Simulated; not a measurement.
# Pb2Fe4O8, PBE: a self-consistent calculation at fixed positions

Program: an electronic-structure code (development build), plane waves with its own PAW datasets. The cell is a known structure type with other elements put in, at an estimated volume, with no exact symmetry. It was generated, and needn't be a real material.

## Input

Lengths are in Å, energies in eV and positions fractional. Keys for the starting density, mixing and convergence are left out.

```yaml
crystal:
  lattice:
    - [2.76424555, 0.0, 4.34499458]
    - [0.0, 8.2700713, 0.0]
    - [-2.38670448, 0.0, 4.34499458]
  atoms:
    - { symbol: Pb, position: [0.9401, 0.75, 0.0297] }
    - { symbol: Pb, position: [0.0598, 0.25, 0.9698] }
    - { symbol: Fe, position: [0.6547, 0.9454, 0.6402], spin: 4.0 }
    - { symbol: Fe, position: [0.3417, 0.0537, 0.2965], spin: -4.0 }
    - { symbol: Fe, position: [0.3425, 0.4456, 0.2966], spin: 4.0 }
    - { symbol: Fe, position: [0.656, 0.5538, 0.6385], spin: -4.0 }
    - { symbol: O, position: [0.6183, 0.9432, 0.0032] }
    - { symbol: O, position: [0.6196, 0.5554, 0.0022] }
    - { symbol: O, position: [0.9988, 0.0001, 0.3593] }
    - { symbol: O, position: [0.9995, 0.4988, 0.3591] }
    - { symbol: O, position: [0.3812, 0.0561, 0.6219] }
    - { symbol: O, position: [0.3892, 0.4425, 0.6146] }
    - { symbol: O, position: [0.3705, 0.2505, 0.1625] }
    - { symbol: O, position: [0.631, 0.7502, 0.5313] }
kpoints:
  mp_grid: { grid: [4, 2, 4], shift: [0.0, 0.0, 0.0] }
magnetization:
  spin_polarized: true
scf:
  occupations: { method: gaussian, width: 0.1999 }
hamiltonian:
  pseudopotentials: { kind: paw }
  xc: pbe
basis:
  ecutwfc: 420
```

## Result

- Free energy: -46268.4121 eV per cell, -3304.8866 eV per atom (its zero depends on the PAW datasets)
- Energy extrapolated to zero smearing: -46268.4120 eV per cell
- Valence electrons: 140
- k-points at the start of the run: 20
- Spin: collinear
- Total spin moment of the cell: about 0.0 μB

Electrons near each atom are the smooth valence density's integral over a sphere (radii in Å: Pb 1.40, Fe 1.40, O 0.95). The spheres may overlap, only waves up to 11 Å⁻¹ are summed, and the values aren't ionic charges. The spin moments are the program's own, from other spheres that don't overlap.

| Atom | Electrons | Spin moment, μB |
|---|---|---|
| Pb 1 | 11.94 | 0.00 |
| Pb 2 | 11.93 | 0.00 |
| Fe 3 | 18.13 | 2.67 |
| Fe 4 | 18.08 | -2.67 |
| Fe 5 | 18.17 | 2.65 |
| Fe 6 | 18.16 | -2.66 |
| O 7 | 5.85 | 0.01 |
| O 8 | 5.85 | -0.01 |
| O 9 | 5.86 | 0.00 |
| O 10 | 5.86 | 0.00 |
| O 11 | 5.86 | -0.01 |
| O 12 | 5.88 | 0.01 |
| O 13 | 5.87 | 0.00 |
| O 14 | 5.87 | 0.00 |

Long-wave Fourier components of the smooth valence density, as its integral over the cell times exp(-iG·r), in electrons:

| h k l | d, Å | Re | Im |
|---|---|---|---|
| 0 1 0 | 8.270 | -0.01 | -0.07 |
| 1 0 0 | 4.515 | -23.2 | 0.07 |
| 0 0 1 | 4.346 | -11.3 | -9.64 |
| 1 0 1 | 4.345 | -10.9 | -9.66 |
| 0 2 0 | 4.135 | 37.0 | 0.45 |
| 1 1 0 | 3.963 | -33.1 | -0.36 |
| 1 -1 0 | 3.963 | 33.4 | -0.28 |
| 0 1 1 | 3.847 | -13.9 | -4.26 |
| 0 1 -1 | 3.847 | 14.3 | -4.68 |
| 1 1 1 | 3.846 | 14.0 | 4.65 |
| 1 -1 1 | 3.846 | -14.1 | -4.68 |
| 1 2 0 | 3.049 | -28.7 | -0.33 |
| 1 -2 0 | 3.049 | -28.5 | 0.34 |
| 0 2 1 | 2.996 | -32.7 | -3.04 |

This state isn't known to be the ground state.
